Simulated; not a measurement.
# N8Zn4Si4, r2SCAN: a self-consistent calculation at fixed positions

Program: an electronic-structure code (development build), plane waves with its own PAW datasets. The cell is a known structure type with other elements put in, then strained and with its atoms displaced. It was generated, and needn't be a real material.

## Input

Lengths are in Å, energies in eV and positions fractional. Keys for the starting density, mixing and convergence are left out.

```yaml
crystal:
  lattice:
    - [5.141787, -0.037656, -0.021654]
    - [-0.043482, 5.792551, 0.191951]
    - [-0.020336, 0.156113, 4.895835]
  atoms:
    - { symbol: "N", position: [0.082706, 0.112027, 0.374238] }
    - { symbol: "N", position: [0.926281, 0.885722, 0.860574] }
    - { symbol: "N", position: [0.457316, 0.630165, 0.897552] }
    - { symbol: "N", position: [0.59518, 0.353882, 0.373002] }
    - { symbol: Zn, position: [0.068589, 0.625167, 0.004972] }
    - { symbol: Zn, position: [0.910352, 0.384059, 0.479735] }
    - { symbol: Zn, position: [0.392491, 0.125224, 0.512233] }
    - { symbol: Zn, position: [0.584879, 0.867435, 0.979327] }
    - { symbol: "N", position: [0.084373, 0.614555, 0.380709] }
    - { symbol: "N", position: [0.906599, 0.370752, 0.86466] }
    - { symbol: "N", position: [0.411578, 0.127703, 0.887148] }
    - { symbol: "N", position: [0.594701, 0.865633, 0.360187] }
    - { symbol: Si, position: [0.107909, 0.135996, 0.985622] }
    - { symbol: Si, position: [0.923941, 0.873817, 0.498405] }
    - { symbol: Si, position: [0.401624, 0.63675, 0.489623] }
    - { symbol: Si, position: [0.56732, 0.357749, 0.99527] }
kpoints:
  mp_grid: { grid: [4, 3, 4], shift: [0.5, 0.5, 0.0] }
magnetization:
  spin_polarized: false
scf:
  occupations: { method: fermi_dirac }
  lower_state_search: "off"
hamiltonian:
  pseudopotentials: { kind: paw }
  xc: r2scan
basis:
  ecutwfc: 500
```

## Result

- Free energy: -18942.0421 eV per cell, -1183.8776 eV per atom (its zero depends on the PAW datasets)
- Energy extrapolated to zero smearing: -18942.0421 eV per cell
- Valence electrons: 104
- k-points at the start of the run: 24
- Spin: not polarised

Electrons near each atom are the smooth valence density's integral over a sphere (radii in Å: N 1.02, Zn 1.40, Si 1.40). The spheres may overlap, only waves up to 11 Å⁻¹ are summed, and the values aren't ionic charges.

| Atom | Electrons |
|---|---|
| N 1 | 5.42 |
| N 2 | 5.36 |
| N 3 | 5.42 |
| N 4 | 5.34 |
| Zn 5 | 12.88 |
| Zn 6 | 13.71 |
| Zn 7 | 13.26 |
| Zn 8 | 13.79 |
| N 9 | 5.52 |
| N 10 | 5.29 |
| N 11 | 5.60 |
| N 12 | 5.29 |
| Si 13 | 5.33 |
| Si 14 | 5.38 |
| Si 15 | 4.78 |
| Si 16 | 5.51 |

Long-wave Fourier components of the smooth valence density, as the integral over the cell of the density times exp(-iG·r), in electrons:

| h k l | d, Å | Re | Im |
|---|---|---|---|
| 0 1 0 | 5.783 | 0.07 | 0.17 |
| 1 0 0 | 5.141 | 0.99 | 0.73 |
| 0 0 1 | 4.888 | 0.39 | 0.10 |
| 1 -1 0 | 3.870 | -16.6 | -2.62 |
| 0 1 1 | 3.858 | -0.50 | 24.3 |
| 1 1 0 | 3.815 | -20.2 | -2.78 |
| 0 1 -1 | 3.619 | 0.46 | 19.1 |
| 1 0 -1 | 3.556 | -1.93 | 3.35 |
| 1 0 1 | 3.529 | -2.16 | -0.28 |
| 1 -1 -1 | 3.110 | 0.34 | 9.17 |
| 1 1 1 | 3.063 | -0.29 | 8.97 |
| 1 -1 1 | 2.964 | 0.97 | 12.6 |
| 1 1 -1 | 2.955 | -0.64 | 11.0 |
| 0 2 0 | 2.892 | -0.64 | -0.26 |

This state isn't known to be the ground state.
